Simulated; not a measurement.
# CdNi3O, PBE: a self-consistent calculation at fixed positions

Program: an electronic-structure code (development build), plane waves with its own PAW datasets. The cell is a known structure type with other elements put in, then strained and with its atoms displaced. It was generated, and needn't be a real material.

## Input

Lengths are in Å, energies in eV and positions fractional. Keys for the starting density, mixing and convergence are left out.

```yaml
crystal:
  lattice:
    - [3.782991, -0.005234, -0.002986]
    - [-0.005234, 3.895975, -0.009999]
    - [-0.002986, -0.009999, 3.780315]
  atoms:
    - { symbol: Cd, position: [0.966448, 0.99194, 0.996517] }
    - { symbol: Ni, position: [0.990166, 0.484862, 0.524706] }
    - { symbol: Ni, position: [0.510539, 0.001246, 0.520235] }
    - { symbol: Ni, position: [0.513747, 0.481896, 0.958289] }
    - { symbol: O, position: [0.502, 0.493061, 0.517362] }
kpoints:
  mp_grid: { grid: [5, 5, 5], shift: [0.5, 0.5, 0.5] }
magnetization:
  spin_polarized: false
scf:
  occupations: { method: fermi_dirac }
  lower_state_search: "off"
hamiltonian:
  pseudopotentials: { kind: paw }
  xc: pbe
basis:
  ecutwfc: 420
```

## Result

- Free energy: -26338.5928 eV per cell, -5267.7186 eV per atom (its zero depends on the PAW datasets)
- Energy extrapolated to zero smearing: -26338.5654 eV per cell
- Valence electrons: 80
- k-points at the start of the run: 63
- Spin: not polarised

Electrons near each atom are the smooth valence density's integral over a sphere (radii in Å: Cd 1.40, Ni 1.38, O 0.95). The spheres may overlap, only waves up to 11 Å⁻¹ are summed, and the values aren't ionic charges.

| Atom | Electrons |
|---|---|
| Cd 1 | 19.09 |
| Ni 2 | 18.24 |
| Ni 3 | 18.08 |
| Ni 4 | 18.58 |
| O 5 | 5.91 |

Long-wave Fourier components of the smooth valence density, as its integral over the cell times exp(-iG·r), in electrons:

| h k l | d, Å | Re | Im |
|---|---|---|---|
| 0 1 0 | 3.896 | -4.20 | -2.70 |
| 1 0 0 | 3.783 | -4.64 | 6.51 |
| 0 0 1 | 3.780 | -4.56 | 8.98 |
| 0 1 -1 | 2.720 | 3.28 | 4.57 |
| 1 -1 0 | 2.718 | 3.09 | 0.40 |
| 1 1 0 | 2.710 | 3.24 | 2.64 |
| 0 1 1 | 2.706 | 4.44 | -3.16 |
| 1 0 -1 | 2.676 | 4.25 | 5.12 |
| 1 0 1 | 2.672 | 3.06 | -1.15 |
| 1 -1 1 | 2.209 | 40.5 | -1.10 |
| 1 1 -1 | 2.208 | 39.8 | 3.41 |
| 1 -1 -1 | 2.204 | 39.5 | -1.67 |
| 1 1 1 | 2.198 | 39.7 | 4.12 |
| 0 2 0 | 1.948 | 42.2 | 5.22 |

This state isn't known to be the ground state.
